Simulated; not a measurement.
# VSr6AgP2, PBE: a self-consistent calculation at fixed positions

Program: an electronic-structure code (development build), plane waves with its own PAW datasets. The cell is a known structure type with other elements put in, at an estimated volume. It was generated, and needn't be a real material.

## Input

Lengths are in Å, energies in eV and positions fractional. Keys for the starting density, mixing and convergence are left out.

```yaml
crystal:
  lattice:
    - [6.768012, 0.0, 0.0]
    - [3.384006, -5.882072, 0.0]
    - [2.156746, 0.0, -7.134494]
  atoms:
    - { symbol: V, position: [0.327, 0.346, 0.0] }
    - { symbol: Sr, position: [0.3872, 0.6594, 0.7402] }
    - { symbol: Sr, position: [0.9534, 0.6594, 0.2598] }
    - { symbol: Ag, position: [0.668, 0.664, 0.0] }
    - { symbol: Sr, position: [0.7231, 0.0476, 0.7484] }
    - { symbol: Sr, position: [0.2293, 0.0476, 0.2516] }
    - { symbol: P, position: [0.0511, 0.0, 0.8354] }
    - { symbol: P, position: [0.9489, 0.0, 0.1646] }
    - { symbol: Sr, position: [0.5641, 0.3214, 0.2547] }
    - { symbol: Sr, position: [0.1145, 0.3214, 0.7453] }
kpoints:
  mp_grid: { grid: [3, 3, 3], shift: [0.0, 0.0, 0.5] }
magnetization:
  spin_polarized: false
scf:
  occupations: { method: fermi_dirac }
  lower_state_search: "off"
hamiltonian:
  pseudopotentials: { kind: paw }
  xc: pbe
basis:
  ecutwfc: 420
```

## Result

- Free energy: -33268.5079 eV per cell, -3326.8508 eV per atom (its zero depends on the PAW datasets)
- Energy extrapolated to zero smearing: -33268.2999 eV per cell
- Valence electrons: 102
- k-points at the start of the run: 10
- Spin: not polarised

Electrons near each atom are the smooth valence density's integral over a sphere (radii in Å: V 1.40, Sr 1.40, Ag 1.40, P 1.39). The spheres may overlap, only waves up to 11 Å⁻¹ are summed, and the values aren't ionic charges.

| Atom | Electrons |
|---|---|
| V 1 | 12.25 |
| Sr 2 | 8.39 |
| Sr 3 | 8.39 |
| Ag 4 | 18.10 |
| Sr 5 | 8.36 |
| Sr 6 | 8.36 |
| P 7 | 5.10 |
| P 8 | 5.10 |
| Sr 9 | 8.35 |
| Sr 10 | 8.35 |

Long-wave Fourier components of the smooth valence density, as its integral over the cell times exp(-iG·r), in electrons:

| h k l | d, Å | Re | Im |
|---|---|---|---|
| 0 0 1 | 7.135 | 32.4 | 0.00 |
| 0 1 0 | 5.882 | -7.47 | -0.45 |
| 1 0 0 | 5.675 | -6.16 | -0.33 |
| 1 1 0 | 5.675 | -6.16 | 0.33 |
| 1 0 1 | 5.118 | -7.61 | 2.18 |
| 1 1 1 | 5.118 | -7.61 | -2.18 |
| 0 1 1 | 4.538 | -10.3 | 4.46 |
| 0 1 -1 | 4.538 | -10.3 | 4.46 |
| 1 0 -1 | 3.977 | -11.0 | 6.45 |
| 1 1 -1 | 3.977 | -11.0 | -6.45 |
| 0 0 2 | 3.567 | -12.7 | 0.00 |
| 1 0 2 | 3.438 | -12.9 | 8.02 |
| 1 1 2 | 3.438 | -12.9 | -8.02 |
| 1 2 0 | 3.355 | 26.3 | -0.58 |

This state isn't known to be the ground state.
